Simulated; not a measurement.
# Rh3Pb3, LDA: a self-consistent calculation at fixed positions

Program: an electronic-structure code (development build), plane waves with its own PAW datasets. The cell is a slab in vacuum. It was generated, and needn't be a real material.

## Input

Lengths are in Å, energies in eV and positions fractional. Keys for the starting density, mixing and convergence are left out.

```yaml
crystal:
  lattice:
    - [9.452384, 0.0, 0.0]
    - [0.18941, -4.307156, 0.0]
    - [0.0, 0.0, 11.647233]
  atoms:
    - { symbol: Rh, position: [0.637363, 0.001505, 0.069223] }
    - { symbol: Rh, position: [0.894444, 0.039697, 0.190377] }
    - { symbol: Rh, position: [0.353365, 0.026577, 0.187256] }
    - { symbol: Pb, position: [0.459386, 0.554003, 0.078692] }
    - { symbol: Pb, position: [0.765439, 0.497608, 0.056987] }
    - { symbol: Pb, position: [0.125452, 0.005669, 0.044811] }
kpoints:
  mp_grid: { grid: [2, 4, 1], shift: [0.5, 0.5, 0.0] }
magnetization:
  spin_polarized: false
scf:
  occupations: { method: fermi_dirac, width: 0.0112 }
  lower_state_search: "off"
hamiltonian:
  pseudopotentials: { kind: paw }
  xc: lda
basis:
  ecutwfc: 420
```

## Result

- Free energy: -53634.2571 eV per cell, -8939.0429 eV per atom (its zero depends on the PAW datasets)
- Energy extrapolated to zero smearing: -53634.2512 eV per cell
- Valence electrons: 93
- k-points at the start of the run: 4
- Spin: not polarised

Electrons near each atom are the smooth valence density's integral over a sphere (radii in Å: Rh 1.40, Pb 1.40). The spheres may overlap, only waves up to 11 Å⁻¹ are summed, and the values aren't ionic charges.

| Atom | Electrons |
|---|---|
| Rh 1 | 16.39 |
| Rh 2 | 15.94 |
| Rh 3 | 16.05 |
| Pb 4 | 12.17 |
| Pb 5 | 12.26 |
| Pb 6 | 11.96 |

Long-wave Fourier components of the smooth valence density, as its integral over the cell times exp(-iG·r), in electrons:

| h k l | d, Å | Re | Im |
|---|---|---|---|
| 0 0 1 | 11.647 | 64.2 | -52.1 |
| 1 0 0 | 9.443 | -9.76 | 9.88 |
| 1 0 1 | 7.335 | -6.51 | 14.3 |
| 1 0 -1 | 7.335 | -12.3 | 5.52 |
| 0 0 2 | 5.824 | 13.0 | -55.6 |
| 1 0 2 | 4.957 | 0.23 | 18.1 |
| 1 0 -2 | 4.957 | -13.4 | -0.76 |
| 2 0 0 | 4.722 | -3.76 | 9.76 |
| 2 0 1 | 4.376 | 15.1 | -5.22 |
| 2 0 -1 | 4.376 | -22.5 | -6.25 |
| 0 1 0 | 4.307 | 30.5 | -2.85 |
| 0 1 1 | 4.040 | 10.3 | -23.9 |
| 0 1 -1 | 4.040 | 17.6 | 24.3 |
| 1 1 0 | 3.985 | 9.14 | -10.9 |

This state isn't known to be the ground state.
